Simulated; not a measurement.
# Si2Tb, r2SCAN: a self-consistent calculation at fixed positions

Program: an electronic-structure code (development build), plane waves with its own PAW datasets. The cell is strained, with displaced atoms. It was generated, and needn't be a real material.

## Input

Lengths are in Å, energies in eV and positions fractional. Keys for the starting density, mixing and convergence are left out.

```yaml
crystal:
  lattice:
    - [3.850033, 0.075572, 0.058373]
    - [-1.85957, 3.291685, 0.027033]
    - [0.062909, 0.069961, 4.055223]
  atoms:
    - { symbol: Si, position: [0.325872, 0.658414, 0.488823] }
    - { symbol: Si, position: [0.666552, 0.322061, 0.504695] }
    - { symbol: Tb, position: [0.034704, 4.4e-05, 0.00475], spin: 6.0 }
kpoints:
  mp_grid: { grid: [5, 5, 5], shift: [0.5, 0.0, 0.0] }
magnetization:
  spin_polarized: true
scf:
  occupations: { method: fermi_dirac }
hamiltonian:
  pseudopotentials: { kind: paw }
  xc: r2scan
basis:
  ecutwfc: 500
```

## Result

- Free energy: -11236.4791 eV per cell, -3745.4930 eV per atom (its zero depends on the PAW datasets)
- Energy extrapolated to zero smearing: -11236.4475 eV per cell
- Valence electrons: 27
- k-points at the start of the run: 63
- Spin: collinear
- Total spin moment of the cell: about 5.8 μB

Electrons near each atom are the smooth valence density's integral over a sphere (radii in Å: Si 1.40, Tb 1.40). The spheres may overlap, only waves up to 11 Å⁻¹ are summed, and the values aren't ionic charges. The spin moments are the program's own, from other spheres that don't overlap.

| Atom | Electrons | Spin moment, μB |
|---|---|---|
| Si 1 | 3.99 | -0.04 |
| Si 2 | 3.98 | -0.04 |
| Tb 3 | 16.89 | 5.93 |

Long-wave Fourier components of the smooth valence density, as its integral over the cell times exp(-iG·r), in electrons:

| h k l | d, Å | Re | Im |
|---|---|---|---|
| 0 0 1 | 4.052 | 9.94 | -0.50 |
| 1 0 0 | 3.387 | 10.8 | -2.78 |
| 0 1 0 | 3.326 | 11.0 | -0.10 |
| 1 -1 0 | 3.276 | 10.5 | -2.62 |
| 1 0 1 | 2.656 | 10.7 | -2.52 |
| 0 1 1 | 2.614 | 10.9 | -0.25 |
| 1 -1 1 | 2.559 | 10.4 | -2.45 |
| 1 0 -1 | 2.545 | 10.4 | -1.85 |
| 1 -1 -1 | 2.536 | 10.3 | -1.88 |
| 0 1 -1 | 2.530 | 10.4 | 0.31 |
| 0 0 2 | 2.026 | 7.73 | -0.45 |
| 1 1 0 | 1.954 | 7.14 | -1.59 |
| 2 -1 0 | 1.923 | 6.39 | -3.02 |
| 1 -2 0 | 1.890 | 6.66 | -1.49 |

This state isn't known to be the ground state. An open f shell has many self-consistent states, and a run often ends in a higher one.
